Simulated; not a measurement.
# SnB2I6, r2SCAN: a self-consistent calculation at fixed positions

Program: an electronic-structure code (development build), plane waves with its own PAW datasets. The cell is a known structure type with other elements put in, at an estimated volume. It was generated, and needn't be a real material.

## Input

Lengths are in Å, energies in eV and positions fractional. Keys for the starting density, mixing and convergence are left out.

```yaml
crystal:
  lattice:
    - [0.0, 5.380399, 5.380399]
    - [5.380399, 0.0, 5.380399]
    - [5.380399, 5.380399, 0.0]
  atoms:
    - { symbol: Sn, position: [0.0, 0.0, 0.0] }
    - { symbol: B, position: [0.25, 0.25, 0.25] }
    - { symbol: B, position: [0.75, 0.75, 0.75] }
    - { symbol: I, position: [0.755, 0.245, 0.245] }
    - { symbol: I, position: [0.245, 0.755, 0.245] }
    - { symbol: I, position: [0.245, 0.755, 0.755] }
    - { symbol: I, position: [0.755, 0.245, 0.755] }
    - { symbol: I, position: [0.245, 0.245, 0.755] }
    - { symbol: I, position: [0.755, 0.755, 0.245] }
kpoints:
  mp_grid: { grid: [3, 3, 3], shift: [0.0, 0.0, 0.0] }
magnetization:
  spin_polarized: false
scf:
  occupations: { method: fermi_dirac, width: 0.0126 }
  lower_state_search: "off"
hamiltonian:
  pseudopotentials: { kind: paw }
  xc: r2scan
basis:
  ecutwfc: 500
```

## Result

- Free energy: -51509.9748 eV per cell, -5723.3305 eV per atom (its zero depends on the PAW datasets)
- Energy extrapolated to zero smearing: -51509.9748 eV per cell
- Valence electrons: 122
- k-points at the start of the run: 4
- Spin: not polarised

Electrons near each atom are the smooth valence density's integral over a sphere (radii in Å: Sn 1.40, B 1.15, I 1.40). The spheres may overlap, only waves up to 11 Å⁻¹ are summed, and the values aren't ionic charges.

| Atom | Electrons |
|---|---|
| Sn 1 | 12.54 |
| B 2 | 1.69 |
| B 3 | 1.69 |
| I 4 | 15.15 |
| I 5 | 15.15 |
| I 6 | 15.15 |
| I 7 | 15.15 |
| I 8 | 15.15 |
| I 9 | 15.15 |

Long-wave Fourier components of the smooth valence density, as its integral over the cell times exp(-iG·r), in electrons:

| h k l | d, Å | Re | Im |
|---|---|---|---|
| 0 0 1 | 6.213 | 14.7 | 0.00 |
| 0 1 0 | 6.213 | 14.7 | 0.00 |
| 1 0 0 | 6.213 | 14.7 | 0.00 |
| 1 1 1 | 6.213 | 14.7 | 0.00 |
| 0 1 1 | 5.380 | 35.6 | 0.00 |
| 1 0 1 | 5.380 | 35.6 | 0.00 |
| 1 1 0 | 5.380 | 35.6 | 0.00 |
| 0 1 -1 | 3.804 | -11.7 | 0.00 |
| 1 0 -1 | 3.804 | -11.7 | 0.00 |
| 1 1 2 | 3.804 | -11.7 | 0.00 |
| 1 2 1 | 3.804 | -11.7 | 0.00 |
| 1 -1 0 | 3.804 | -11.7 | 0.00 |
| 2 1 1 | 3.804 | -11.7 | 0.00 |
| 0 1 2 | 3.244 | 7.97 | 0.00 |

This state isn't known to be the ground state.
